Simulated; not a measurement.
# C8Hg2Au2, a composed functional: a self-consistent calculation at fixed positions

Program: an electronic-structure code (development build), plane waves with its own PAW datasets. The cell is disordered. It was generated, and needn't be a real material.

## Input

Lengths are in Å, energies in eV and positions fractional. Keys for the starting density, mixing and convergence are left out.

```yaml
crystal:
  lattice:
    - [6.753133, 1.048531, -0.325978]
    - [0.054465, 4.715897, -0.265217]
    - [-0.282484, -0.786633, 5.194598]
  atoms:
    - { symbol: C, position: [0.170048, 0.739617, 0.083369] }
    - { symbol: C, position: [0.86977, 0.643249, 0.980421] }
    - { symbol: Hg, position: [0.119767, 0.471984, 0.627245] }
    - { symbol: Hg, position: [0.709853, 0.175857, 0.4738] }
    - { symbol: C, position: [0.967397, 0.068414, 0.947777] }
    - { symbol: C, position: [0.764234, 0.69219, 0.601518] }
    - { symbol: Au, position: [0.32572, 0.205931, 0.164492] }
    - { symbol: Au, position: [0.499803, 0.638654, 0.872193] }
    - { symbol: C, position: [0.429166, 0.117908, 0.708375] }
    - { symbol: C, position: [0.074952, 0.95015, 0.483531] }
    - { symbol: C, position: [0.369244, 0.76399, 0.417076] }
    - { symbol: C, position: [0.664687, 0.16402, 0.996955] }
kpoints:
  mp_grid: { grid: [3, 4, 4], shift: [0.5, 0.0, 0.5] }
magnetization:
  spin_polarized: false
scf:
  occupations: { method: fermi_dirac }
  lower_state_search: "off"
hamiltonian:
  pseudopotentials: { kind: paw }
  xc: { exchange: rpbe, correlation: lyp }
basis:
  ecutwfc: 420
```

## Result

- Free energy: -55906.8564 eV per cell, -4658.9047 eV per atom (its zero depends on the PAW datasets)
- Energy extrapolated to zero smearing: -55906.7584 eV per cell
- Valence electrons: 110
- k-points at the start of the run: 24
- Spin: not polarised

Electrons near each atom are the smooth valence density's integral over a sphere (radii in Å: C 1.06, Hg 1.40, Au 1.40). The spheres may overlap, only waves up to 11 Å⁻¹ are summed, and the values aren't ionic charges.

| Atom | Electrons |
|---|---|
| C 1 | 3.27 |
| C 2 | 3.15 |
| Hg 3 | 18.60 |
| Hg 4 | 18.55 |
| C 5 | 3.13 |
| C 6 | 3.25 |
| Au 7 | 17.71 |
| Au 8 | 17.73 |
| C 9 | 3.30 |
| C 10 | 3.22 |
| C 11 | 3.21 |
| C 12 | 3.23 |

Long-wave Fourier components of the smooth valence density, as its integral over the cell times exp(-iG·r), in electrons:

| h k l | d, Å | Re | Im |
|---|---|---|---|
| 1 0 0 | 6.717 | -12.6 | -8.98 |
| 0 0 1 | 5.128 | -6.23 | 9.96 |
| 0 1 0 | 4.574 | -7.58 | -13.7 |
| 1 0 -1 | 4.269 | -9.04 | -12.7 |
| 1 1 0 | 4.067 | -3.19 | 11.2 |
| 1 0 1 | 3.906 | -17.4 | -6.98 |
| 0 1 -1 | 3.787 | 14.7 | 30.7 |
| 1 1 -1 | 3.602 | -6.55 | -16.2 |
| 1 -1 0 | 3.547 | -5.21 | 9.38 |
| 2 0 0 | 3.359 | -5.64 | -7.63 |
| 0 1 1 | 3.132 | -15.3 | -6.76 |
| 1 -1 1 | 3.061 | 5.79 | -10.2 |
| 2 0 -1 | 2.936 | 0.98 | 0.34 |
| 2 1 0 | 2.918 | -10.8 | 30.7 |

This state isn't known to be the ground state.
